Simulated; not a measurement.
# Bi4Sm2Au2, PBEsol: a self-consistent calculation at fixed positions

Program: an electronic-structure code (development build), plane waves with its own PAW datasets. The cell is strained, with displaced atoms. It was generated, and needn't be a real material.

## Input

Lengths are in Å, energies in eV and positions fractional. Keys for the starting density, mixing and convergence are left out.

```yaml
crystal:
  lattice:
    - [4.462244, -0.013885, -0.022885]
    - [-0.013885, 4.515357, 0.013792]
    - [-0.048502, 0.029231, 9.614259]
  atoms:
    - { symbol: Bi, position: [0.302569, 0.239702, 0.796812] }
    - { symbol: Bi, position: [0.772088, 0.764068, 0.196052] }
    - { symbol: Sm, position: [0.709325, 0.842229, 0.739414] }
    - { symbol: Sm, position: [0.19329, 0.254827, 0.266914] }
    - { symbol: Bi, position: [0.835251, 0.276003, 0.502309] }
    - { symbol: Bi, position: [0.200242, 0.700094, 0.498743] }
    - { symbol: Au, position: [0.757819, 0.184302, 0.019212] }
    - { symbol: Au, position: [0.241606, 0.772667, 0.020641] }
kpoints:
  mp_grid: { grid: [4, 4, 2], shift: [0.0, 0.5, 0.5] }
magnetization:
  spin_polarized: false
scf:
  occupations: { method: fermi_dirac, width: 0.0933 }
  lower_state_search: "off"
hamiltonian:
  pseudopotentials: { kind: paw }
  xc: pbesol
basis:
  ecutwfc: 420
```

## Result

- Free energy: -91263.6514 eV per cell, -11407.9564 eV per atom (its zero depends on the PAW datasets)
- Energy extrapolated to zero smearing: -91262.9482 eV per cell
- Valence electrons: 130
- k-points at the start of the run: 16
- Spin: not polarised

Electrons near each atom are the smooth valence density's integral over a sphere (radii in Å: Bi 1.40, Sm 1.40, Au 1.40). The spheres may overlap, only waves up to 11 Å⁻¹ are summed, and the values aren't ionic charges.

| Atom | Electrons |
|---|---|
| Bi 1 | 13.03 |
| Bi 2 | 13.11 |
| Sm 3 | 13.90 |
| Sm 4 | 13.91 |
| Bi 5 | 13.21 |
| Bi 6 | 13.17 |
| Au 7 | 17.96 |
| Au 8 | 17.88 |

Long-wave Fourier components of the smooth valence density, as the integral over the cell of the density times exp(-iG·r), in electrons:

| h k l | d, Å | Re | Im |
|---|---|---|---|
| 0 0 1 | 9.614 | 14.1 | -4.16 |
| 0 0 2 | 4.807 | 10.6 | -7.71 |
| 0 1 0 | 4.515 | 10.9 | -1.26 |
| 1 0 0 | 4.462 | 9.60 | -0.18 |
| 0 1 1 | 4.096 | 12.6 | 7.70 |
| 0 1 -1 | 4.077 | 13.0 | -2.88 |
| 1 0 -1 | 4.063 | -5.35 | 13.3 |
| 1 0 1 | 4.032 | -10.0 | -9.45 |
| 0 1 2 | 3.301 | 10.0 | -0.18 |
| 1 0 -2 | 3.287 | -4.28 | 0.63 |
| 0 1 -2 | 3.281 | -16.7 | 5.05 |
| 1 0 2 | 3.254 | 21.8 | -2.67 |
| 0 0 3 | 3.205 | -2.78 | -10.2 |
| 1 -1 0 | 3.184 | -8.77 | 12.9 |

This state isn't known to be the ground state. Spin polarisation was switched off, and a magnetic state may lie much lower.
